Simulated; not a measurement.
# Ni4Ho2, a composed functional +U: a self-consistent calculation at fixed positions

Program: an electronic-structure code (development build), plane waves with its own PAW datasets. The cell is a known structure type with other elements put in, at an estimated volume. It was generated, and needn't be a real material.

## Input

Lengths are in Å, energies in eV and positions fractional. Keys for the starting density, mixing and convergence are left out.

```yaml
crystal:
  lattice:
    - [0.0, 3.536061, 3.536061]
    - [3.536061, 0.0, 3.536061]
    - [3.536061, 3.536061, 0.0]
  atoms:
    - { symbol: Ni, position: [0.625, 0.625, 0.625] }
    - { symbol: Ni, position: [0.125, 0.625, 0.625] }
    - { symbol: Ni, position: [0.625, 0.625, 0.125] }
    - { symbol: Ni, position: [0.625, 0.125, 0.625] }
    - { symbol: Ho, position: [0.0, 0.0, 0.0] }
    - { symbol: Ho, position: [0.25, 0.25, 0.25] }
kpoints:
  mp_grid: { grid: [5, 5, 5], shift: [0.0, 0.0, 0.0] }
magnetization:
  spin_polarized: false
scf:
  occupations: { method: fermi_dirac }
hamiltonian:
  pseudopotentials: { kind: paw }
  xc:
    exchange: { pbe: { weight: 1.0, kappa: 0.657, mu: 0.1919 } }
    correlation: pbesol
  hubbard:
    projectors: all-electron-ortho-atomic
    sites:
      - { species: Ho, l: f, u_eff: 6.1 }
      - { species: Ni, l: d, u_eff: 6.04 }
basis:
  ecutwfc: 420
```

## Result

- Free energy: -45896.6713 eV per cell, -7649.4452 eV per atom (its zero depends on the PAW datasets)
- Energy extrapolated to zero smearing: -45896.5254 eV per cell
- Valence electrons: 114
- k-points at the start of the run: 63 (the crystal's symmetry wasn't imposed)
- Spin: not polarised

Electrons near each atom are the smooth valence density's integral over a sphere (radii in Å: Ni 1.38, Ho 1.40). The spheres may overlap, only waves up to 11 Å⁻¹ are summed, and the values aren't ionic charges.

| Atom | Electrons |
|---|---|
| Ni 1 | 17.90 |
| Ni 2 | 17.90 |
| Ni 3 | 17.90 |
| Ni 4 | 17.90 |
| Ho 5 | 18.93 |
| Ho 6 | 18.93 |

Eigenvalues of the Hubbard occupation matrices (for one spin):

- Ni 1 3d: 0.88 0.89 0.91 0.93 0.93
- Ni 2 3d: 0.88 0.89 0.91 0.93 0.93
- Ni 3 3d: 0.88 0.89 0.91 0.93 0.93
- Ni 4 3d: 0.88 0.89 0.91 0.93 0.93
- Ho 5 4f: 0.01 0.21 1.00 1.00 1.00 1.00 1.00
- Ho 6 4f: 0.01 0.21 1.00 1.00 1.00 1.00 1.00

Long-wave Fourier components of the smooth valence density, as its integral over the cell times exp(-iG·r), in electrons:

| h k l | d, Å | Re | Im |
|---|---|---|---|
| 0 1 0 | 4.083 | -5.79 | 5.79 |
| 1 0 0 | 4.083 | -5.79 | 5.79 |
| 1 1 1 | 4.083 | -5.79 | -5.79 |
| 0 0 1 | 4.083 | -5.79 | 5.79 |
| 1 -1 0 | 2.500 | 23.4 | 0.00 |
| 1 2 1 | 2.500 | 23.4 | 0.00 |
| 2 1 1 | 2.500 | 23.4 | 0.00 |
| 0 1 -1 | 2.500 | 23.4 | 0.00 |
| 1 0 -1 | 2.500 | 23.4 | 0.00 |
| 1 1 2 | 2.500 | 23.4 | 0.00 |
| 0 2 1 | 2.132 | 25.8 | 25.8 |
| 1 2 0 | 2.132 | 25.8 | 25.8 |
| 1 -1 1 | 2.132 | 25.8 | -25.8 |
| 1 -1 -1 | 2.132 | 25.8 | 25.8 |

This state isn't known to be the ground state.
